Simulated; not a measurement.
# Ge2Mn6, r2SCAN: a self-consistent calculation at fixed positions

Program: an electronic-structure code (development build), plane waves with its own PAW datasets. The cell is disordered. It was generated, and needn't be a real material.

## Input

Lengths are in Å, energies in eV and positions fractional. Keys for the starting density, mixing and convergence are left out.

```yaml
crystal:
  lattice:
    - [4.539794, -0.787487, 0.337644]
    - [1.028355, 4.647983, -0.25387]
    - [-0.088413, 0.249133, 5.707172]
  atoms:
    - { symbol: Ge, position: [0.035203, 0.302963, 0.420849] }
    - { symbol: Ge, position: [0.497401, 0.860498, 0.93431] }
    - { symbol: Mn, position: [0.54422, 0.248212, 0.652073] }
    - { symbol: Mn, position: [0.759158, 0.731023, 0.557458] }
    - { symbol: Mn, position: [0.42899, 0.345435, 0.113302] }
    - { symbol: Mn, position: [0.037395, 0.072587, 0.807607] }
    - { symbol: Mn, position: [0.292933, 0.846596, 0.341569] }
    - { symbol: Mn, position: [0.929777, 0.559584, 0.003642] }
kpoints:
  mp_grid: { grid: [4, 4, 3], shift: [0.5, 0.5, 0.0] }
magnetization:
  spin_polarized: false
scf:
  occupations: { method: fermi_dirac, width: 0.053 }
  lower_state_search: "off"
hamiltonian:
  pseudopotentials: { kind: paw }
  xc: r2scan
basis:
  ecutwfc: 500
```

## Result

- Free energy: -32020.3851 eV per cell, -4002.5481 eV per atom (its zero depends on the PAW datasets)
- Energy extrapolated to zero smearing: -32020.3134 eV per cell
- Valence electrons: 118
- k-points at the start of the run: 24
- Spin: not polarised

Electrons near each atom are the smooth valence density's integral over a sphere (radii in Å: Ge 1.40, Mn 1.40). The spheres may overlap, only waves up to 11 Å⁻¹ are summed, and the values aren't ionic charges.

| Atom | Electrons |
|---|---|
| Ge 1 | 13.14 |
| Ge 2 | 13.28 |
| Mn 3 | 14.46 |
| Mn 4 | 14.51 |
| Mn 5 | 14.46 |
| Mn 6 | 14.53 |
| Mn 7 | 14.38 |
| Mn 8 | 14.34 |

Long-wave Fourier components of the smooth valence density, as the integral over the cell of the density times exp(-iG·r), in electrons:

| h k l | d, Å | Re | Im |
|---|---|---|---|
| 0 0 1 | 5.705 | 1.18 | 6.98 |
| 0 1 0 | 4.762 | 2.02 | -3.19 |
| 1 0 0 | 4.610 | -2.77 | -1.86 |
| 0 1 -1 | 3.686 | -9.00 | -10.4 |
| 1 0 1 | 3.679 | -22.8 | -2.91 |
| 0 1 1 | 3.627 | -1.24 | 15.0 |
| 1 0 -1 | 3.499 | 12.5 | -5.93 |
| 1 1 0 | 3.385 | -13.8 | -12.2 |
| 1 -1 0 | 3.244 | 2.21 | -9.23 |
| 1 1 1 | 2.945 | -5.53 | 3.90 |
| 1 1 -1 | 2.879 | -0.24 | 4.45 |
| 1 -1 1 | 2.878 | -2.10 | 7.82 |
| 0 0 2 | 2.853 | 15.5 | 4.01 |
| 1 -1 -1 | 2.765 | -5.64 | -13.5 |

This state isn't known to be the ground state. Spin polarisation was switched off, and a magnetic state may lie much lower.
